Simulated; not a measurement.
# Rb2Cl6Ge, PBE0: a self-consistent calculation at fixed positions

Program: an electronic-structure code (development build), plane waves with its own PAW datasets. The cell is a known structure type with other elements put in, at an estimated volume. It was generated, and needn't be a real material.

## Input

Lengths are in Å, energies in eV and positions fractional. Keys for the starting density, mixing and convergence are left out.

```yaml
crystal:
  lattice:
    - [6.830747, 0.0, 0.0]
    - [-3.415373, 5.915603, 0.0]
    - [0.0, 0.0, 5.621869]
  atoms:
    - { symbol: Rb, position: [0.3333, 0.6667, 0.695] }
    - { symbol: Rb, position: [0.6667, 0.3333, 0.305] }
    - { symbol: Cl, position: [0.144, 0.856, 0.213] }
    - { symbol: Cl, position: [0.144, 0.288, 0.213] }
    - { symbol: Cl, position: [0.712, 0.856, 0.213] }
    - { symbol: Cl, position: [0.856, 0.144, 0.787] }
    - { symbol: Cl, position: [0.288, 0.144, 0.787] }
    - { symbol: Cl, position: [0.856, 0.712, 0.787] }
    - { symbol: Ge, position: [0.0, 0.0, 0.0] }
kpoints:
  mp_grid: { grid: [2, 2, 2], shift: [0, 0, 0] }
magnetization:
  spin_polarized: false
scf:
  occupations: { method: methfessel_paxton, width: 0.06 }
hamiltonian:
  pseudopotentials: { kind: paw }
  xc: pbe0
basis:
  ecutwfc: 420
```

## Result

The hybrid ran on the mesh above. Its free energy and density were then corrected to a 3×3×3 mesh, by adding the change that a PBE run showed between the two meshes.

- Free energy: -17327.1320 eV per cell, -1925.2369 eV per atom (its zero depends on the PAW datasets)
- Valence electrons: 74
- k-points at the start of the run: 6
- Spin: not polarised

Electrons near each atom are the smooth valence density's integral over a sphere (radii in Å: Rb 1.40, Cl 1.28, Ge 1.40). The spheres may overlap, only waves up to 11 Å⁻¹ are summed, and the values aren't ionic charges.

| Atom | Electrons |
|---|---|
| Rb 1 | 7.45 |
| Rb 2 | 7.45 |
| Cl 3 | 6.43 |
| Cl 4 | 6.43 |
| Cl 5 | 6.43 |
| Cl 6 | 6.43 |
| Cl 7 | 6.43 |
| Cl 8 | 6.43 |
| Ge 9 | 14.69 |

Long-wave Fourier components of the smooth valence density, as the integral over the cell of the density times exp(-iG·r), in electrons:

| h k l | d, Å | Re | Im |
|---|---|---|---|
| 0 1 0 | 5.916 | 17.1 | 0.00 |
| 1 0 0 | 5.916 | 17.1 | 0.00 |
| 1 -1 0 | 5.916 | 17.1 | 0.00 |
| 0 0 1 | 5.622 | 15.6 | 0.00 |
| 0 1 1 | 4.075 | 11.4 | 0.00 |
| 0 1 -1 | 4.075 | 18.5 | 0.00 |
| 1 0 1 | 4.075 | 18.5 | 0.00 |
| 1 0 -1 | 4.075 | 11.4 | 0.00 |
| 1 -1 1 | 4.075 | 11.5 | 0.00 |
| 1 -1 -1 | 4.075 | 18.5 | 0.00 |
| 1 1 0 | 3.415 | 12.9 | 0.00 |
| 1 -2 0 | 3.415 | 12.9 | 0.00 |
| 2 -1 0 | 3.415 | 12.9 | 0.00 |
| 0 2 0 | 2.958 | -4.11 | 0.00 |

This state isn't known to be the ground state.
